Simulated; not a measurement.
# TlLuO4Bi2, a composed functional: a self-consistent calculation at fixed positions

Program: an electronic-structure code (development build), plane waves with its own PAW datasets. The cell is a known structure type with other elements put in, at an estimated volume. It was generated, and needn't be a real material.

## Input

Lengths are in Å, energies in eV and positions fractional. Keys for the starting density, mixing and convergence are left out.

```yaml
crystal:
  lattice:
    - [3.834533, 0.0, 0.0]
    - [0.0, 3.834533, 0.0]
    - [0.0, 0.0, 8.882253]
  atoms:
    - { symbol: Tl, position: [0.0, 0.0, 0.5] }
    - { symbol: Lu, position: [0.0, 0.0, 0.0] }
    - { symbol: O, position: [0.5, 0.0, 0.848] }
    - { symbol: O, position: [0.0, 0.5, 0.848] }
    - { symbol: O, position: [0.5, 0.0, 0.152] }
    - { symbol: O, position: [0.0, 0.5, 0.152] }
    - { symbol: Bi, position: [0.5, 0.5, 0.7193] }
    - { symbol: Bi, position: [0.5, 0.5, 0.2807] }
kpoints:
  mp_grid: { grid: [5, 5, 2], shift: [0.0, 0.0, 0.0] }
magnetization:
  spin_polarized: false
scf:
  occupations: { method: fermi_dirac }
  lower_state_search: "off"
hamiltonian:
  pseudopotentials: { kind: paw }
  xc: { exchange: pbe, correlation: none }
basis:
  ecutwfc: 420
```

## Result

- Free energy: -52680.3524 eV per cell, -6585.0441 eV per atom (its zero depends on the PAW datasets)
- Energy extrapolated to zero smearing: -52680.3097 eV per cell
- Valence electrons: 92
- k-points at the start of the run: 12
- Spin: not polarised

Electrons near each atom are the smooth valence density's integral over a sphere (radii in Å: Tl 1.40, Lu 1.40, O 0.95, Bi 1.40). The spheres may overlap, only waves up to 11 Å⁻¹ are summed, and the values aren't ionic charges.

| Atom | Electrons |
|---|---|
| Tl 1 | 11.35 |
| Lu 2 | 22.95 |
| O 3 | 5.72 |
| O 4 | 5.72 |
| O 5 | 5.72 |
| O 6 | 5.72 |
| Bi 7 | 12.84 |
| Bi 8 | 12.84 |

Long-wave Fourier components of the smooth valence density, as its integral over the cell times exp(-iG·r), in electrons:

| h k l | d, Å | Re | Im |
|---|---|---|---|
| 0 0 1 | 8.882 | 19.9 | 0.00 |
| 0 0 2 | 4.441 | 3.11 | 0.00 |
| 0 1 0 | 3.834 | 8.56 | 0.00 |
| 1 0 0 | 3.834 | 8.56 | 0.00 |
| 0 1 1 | 3.521 | 14.3 | 0.00 |
| 0 1 -1 | 3.521 | 14.3 | 0.00 |
| 1 0 1 | 3.521 | 14.3 | 0.00 |
| 1 0 -1 | 3.521 | 14.3 | 0.00 |
| 0 0 3 | 2.961 | 1.47 | 0.00 |
| 0 1 2 | 2.902 | 37.5 | 0.00 |
| 0 1 -2 | 2.902 | 37.5 | 0.00 |
| 1 0 2 | 2.902 | 37.5 | 0.00 |
| 1 0 -2 | 2.902 | 37.5 | 0.00 |
| 1 1 0 | 2.711 | 19.3 | 0.00 |

This state isn't known to be the ground state.
